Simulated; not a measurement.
# F6BaPb, a composed functional: a self-consistent calculation at fixed positions

Program: an electronic-structure code (development build), plane waves with its own PAW datasets. The cell is strained, with displaced atoms. It was generated, and needn't be a real material. It carries a charge of +1 e.

## Input

Lengths are in Å, energies in eV and positions fractional. Keys for the starting density, mixing and convergence are left out.

```yaml
crystal:
  lattice:
    - [4.973196, -0.000616, -0.007742]
    - [-0.592043, 4.941354, -0.007835]
    - [-0.598965, -0.675557, 4.926697]
  atoms:
    - { symbol: F, position: [0.285023, 0.263095, 0.848646] }
    - { symbol: F, position: [0.857831, 0.2698, 0.273759] }
    - { symbol: F, position: [0.263521, 0.854381, 0.268088] }
    - { symbol: F, position: [0.709341, 0.727426, 0.143954] }
    - { symbol: F, position: [0.730294, 0.128656, 0.729268] }
    - { symbol: F, position: [0.144685, 0.729216, 0.724728] }
    - { symbol: Ba, position: [0.501613, 0.498775, 0.506692] }
    - { symbol: Pb, position: [0.998353, 0.002172, 0.001641] }
kpoints:
  mp_grid: { grid: [2, 2, 2], shift: [0, 0, 0] }
magnetization:
  spin_polarized: false
scf:
  occupations: { method: fermi_dirac, width: 0.0177 }
hamiltonian:
  pseudopotentials: { kind: paw }
  xc:
    exchange: pbe
    correlation: pbe
    exx: { coeff: 0.351, omega: 0.276 }
total_charge: 1
basis:
  ecutwfc: 420
```

## Result

The hybrid ran on the mesh above. Its free energy and density were then corrected to a 4×4×4 mesh, by adding the change that a PBE run showed between the two meshes.

- Free energy: -22721.2837 eV per cell, -2840.1605 eV per atom (its zero depends on the PAW datasets)
- Valence electrons: 65
- k-points at the start of the run: 8
- Spin: not polarised

Electrons near each atom are the smooth valence density's integral over a sphere (radii in Å: F 0.96, Ba 1.40, Pb 1.40). The spheres may overlap, only waves up to 11 Å⁻¹ are summed, and the values aren't ionic charges.

| Atom | Electrons |
|---|---|
| F 1 | 6.67 |
| F 2 | 6.70 |
| F 3 | 6.68 |
| F 4 | 6.65 |
| F 5 | 6.70 |
| F 6 | 6.67 |
| Ba 7 | 7.30 |
| Pb 8 | 12.19 |

Long-wave Fourier components of the smooth valence density, as the integral over the cell of the density times exp(-iG·r), in electrons:

| h k l | d, Å | Re | Im |
|---|---|---|---|
| 0 0 1 | 4.925 | 8.23 | 0.33 |
| 0 1 0 | 4.894 | 9.36 | 0.20 |
| 1 0 0 | 4.891 | 7.68 | 0.04 |
| 0 1 -1 | 3.738 | 5.12 | -0.34 |
| 1 0 -1 | 3.737 | 3.91 | 0.67 |
| 1 -1 0 | 3.721 | 5.15 | 0.45 |
| 0 1 1 | 3.255 | 16.9 | 0.51 |
| 1 0 1 | 3.254 | 15.8 | -0.26 |
| 1 1 0 | 3.246 | 17.0 | -0.01 |
| 1 1 -1 | 2.971 | 14.2 | 0.23 |
| 1 -1 1 | 2.969 | 13.4 | 0.47 |
| 1 -1 -1 | 2.969 | 12.4 | -0.27 |
| 1 1 1 | 2.508 | -20.0 | -1.19 |
| 0 0 2 | 2.462 | -13.0 | -0.67 |

This state isn't known to be the ground state.
